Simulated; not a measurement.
# Ti6C4Al2, PBE: a self-consistent calculation at fixed positions

Program: an electronic-structure code (development build), plane waves with its own PAW datasets. The cell is disordered. It was generated, and needn't be a real material.

## Input

Lengths are in Å, energies in eV and positions fractional. Keys for the starting density, mixing and convergence are left out.

```yaml
crystal:
  lattice:
    - [5.4591, -0.190926, -0.38633]
    - [0.857236, 5.555149, 1.314262]
    - [-0.267434, -0.545102, 4.932501]
  atoms:
    - { symbol: Ti, position: [0.30983, 0.811786, 0.548631] }
    - { symbol: Ti, position: [0.955941, 0.435093, 0.547743] }
    - { symbol: C, position: [0.350443, 0.012816, 0.04364] }
    - { symbol: C, position: [0.605066, 0.689315, 0.957096] }
    - { symbol: C, position: [0.621086, 0.286905, 0.381797] }
    - { symbol: C, position: [0.866219, 0.061409, 0.374831] }
    - { symbol: Ti, position: [0.860236, 0.351927, 0.047928] }
    - { symbol: Ti, position: [0.694612, 0.024148, 0.753487] }
    - { symbol: Ti, position: [0.383192, 0.391861, 0.865817] }
    - { symbol: Ti, position: [0.083169, 0.749565, 0.053135] }
    - { symbol: Al, position: [0.688554, 0.785406, 0.323245] }
    - { symbol: Al, position: [0.271098, 0.230879, 0.310566] }
kpoints:
  mp_grid: { grid: [4, 3, 4], shift: [0.5, 0.5, 0.0] }
magnetization:
  spin_polarized: false
scf:
  occupations: { method: fermi_dirac }
  lower_state_search: "off"
hamiltonian:
  pseudopotentials: { kind: paw }
  xc: pbe
basis:
  ecutwfc: 420
```

## Result

- Free energy: -17069.4735 eV per cell, -1422.4561 eV per atom (its zero depends on the PAW datasets)
- Energy extrapolated to zero smearing: -17069.2969 eV per cell
- Valence electrons: 94
- k-points at the start of the run: 24
- Spin: not polarised

Electrons near each atom are the smooth valence density's integral over a sphere (radii in Å: Ti 1.40, C 1.06, Al 1.40). The spheres may overlap, only waves up to 11 Å⁻¹ are summed, and the values aren't ionic charges.

| Atom | Electrons |
|---|---|
| Ti 1 | 11.02 |
| Ti 2 | 11.27 |
| C 3 | 3.63 |
| C 4 | 3.70 |
| C 5 | 3.77 |
| C 6 | 3.78 |
| Ti 7 | 11.43 |
| Ti 8 | 11.30 |
| Ti 9 | 11.18 |
| Ti 10 | 11.02 |
| Al 11 | 2.90 |
| Al 12 | 3.00 |

Long-wave Fourier components of the smooth valence density, as its integral over the cell times exp(-iG·r), in electrons:

| h k l | d, Å | Re | Im |
|---|---|---|---|
| 0 1 0 | 5.699 | -4.38 | -2.36 |
| 1 0 0 | 5.402 | 4.38 | 2.90 |
| 0 0 1 | 4.895 | 6.81 | 9.11 |
| 1 1 0 | 4.163 | 5.50 | 2.46 |
| 0 1 1 | 3.968 | -3.54 | -0.49 |
| 1 0 -1 | 3.893 | -0.51 | 10.4 |
| 1 -1 0 | 3.716 | -22.9 | 1.65 |
| 0 1 -1 | 3.502 | -5.48 | -2.32 |
| 1 0 1 | 3.409 | -0.20 | -8.93 |
| 1 -1 -1 | 3.242 | 19.5 | -8.58 |
| 1 1 -1 | 3.187 | 10.2 | 12.0 |
| 1 1 1 | 3.155 | -6.66 | 4.13 |
| 0 2 0 | 2.849 | -1.57 | 19.1 |
| 1 -1 1 | 2.740 | -0.54 | -5.19 |

This state isn't known to be the ground state.
